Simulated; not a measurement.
# P2Na6, r2SCAN: a self-consistent calculation at fixed positions

Program: an electronic-structure code (development build), plane waves with its own PAW datasets. The cell is strained, with displaced atoms. It was generated, and needn't be a real material.

## Input

Lengths are in Å, energies in eV and positions fractional. Keys for the starting density, mixing and convergence are left out.

```yaml
crystal:
  lattice:
    - [5.007305, -0.013157, -0.034267]
    - [-2.515047, 4.366987, -0.000367]
    - [-0.060531, -0.035696, 8.78759]
  atoms:
    - { symbol: P, position: [0.327039, 0.630604, 0.242572] }
    - { symbol: P, position: [0.640453, 0.327085, 0.752886] }
    - { symbol: Na, position: [0.020389, 0.012219, 0.270043] }
    - { symbol: Na, position: [0.006458, 0.003195, 0.735405] }
    - { symbol: Na, position: [0.312999, 0.64719, 0.585249] }
    - { symbol: Na, position: [0.67872, 0.345626, 0.084806] }
    - { symbol: Na, position: [0.339208, 0.667312, 0.914583] }
    - { symbol: Na, position: [0.648552, 0.325035, 0.407582] }
kpoints:
  mp_grid: { grid: [4, 4, 2], shift: [0.0, 0.0, 0.0] }
magnetization:
  spin_polarized: false
scf:
  occupations: { method: fermi_dirac }
  lower_state_search: "off"
hamiltonian:
  pseudopotentials: { kind: paw }
  xc: r2scan
basis:
  ecutwfc: 500
```

## Result

- Free energy: -10453.5316 eV per cell, -1306.6915 eV per atom (its zero depends on the PAW datasets)
- Energy extrapolated to zero smearing: -10453.5304 eV per cell
- Valence electrons: 64
- k-points at the start of the run: 20
- Spin: not polarised

Electrons near each atom are the smooth valence density's integral over a sphere (radii in Å: P 1.39, Na 1.40). The spheres may overlap, only waves up to 11 Å⁻¹ are summed, and the values aren't ionic charges.

| Atom | Electrons |
|---|---|
| P 1 | 4.32 |
| P 2 | 4.31 |
| Na 3 | 8.32 |
| Na 4 | 8.32 |
| Na 5 | 8.26 |
| Na 6 | 8.26 |
| Na 7 | 8.26 |
| Na 8 | 8.26 |

Long-wave Fourier components of the smooth valence density, as the integral over the cell of the density times exp(-iG·r), in electrons:

| h k l | d, Å | Re | Im |
|---|---|---|---|
| 0 0 1 | 8.787 | -1.33 | -0.26 |
| 0 0 2 | 4.393 | -7.76 | 0.63 |
| 0 1 0 | 4.360 | -4.88 | -1.63 |
| 1 -1 0 | 4.352 | -1.89 | -0.58 |
| 1 0 0 | 4.332 | -3.43 | -2.14 |
| 0 1 -1 | 3.918 | 6.63 | 0.29 |
| 1 -1 -1 | 3.912 | 6.13 | 0.40 |
| 1 0 -1 | 3.910 | -9.25 | 1.16 |
| 0 1 1 | 3.893 | -10.2 | 1.33 |
| 1 -1 1 | 3.888 | -9.83 | 0.12 |
| 1 0 1 | 3.861 | 6.00 | 1.44 |
| 1 0 -2 | 3.110 | -16.9 | 2.23 |
| 0 1 -2 | 3.107 | -18.1 | -0.47 |
| 1 -1 -2 | 3.104 | -18.4 | -0.03 |

This state isn't known to be the ground state.
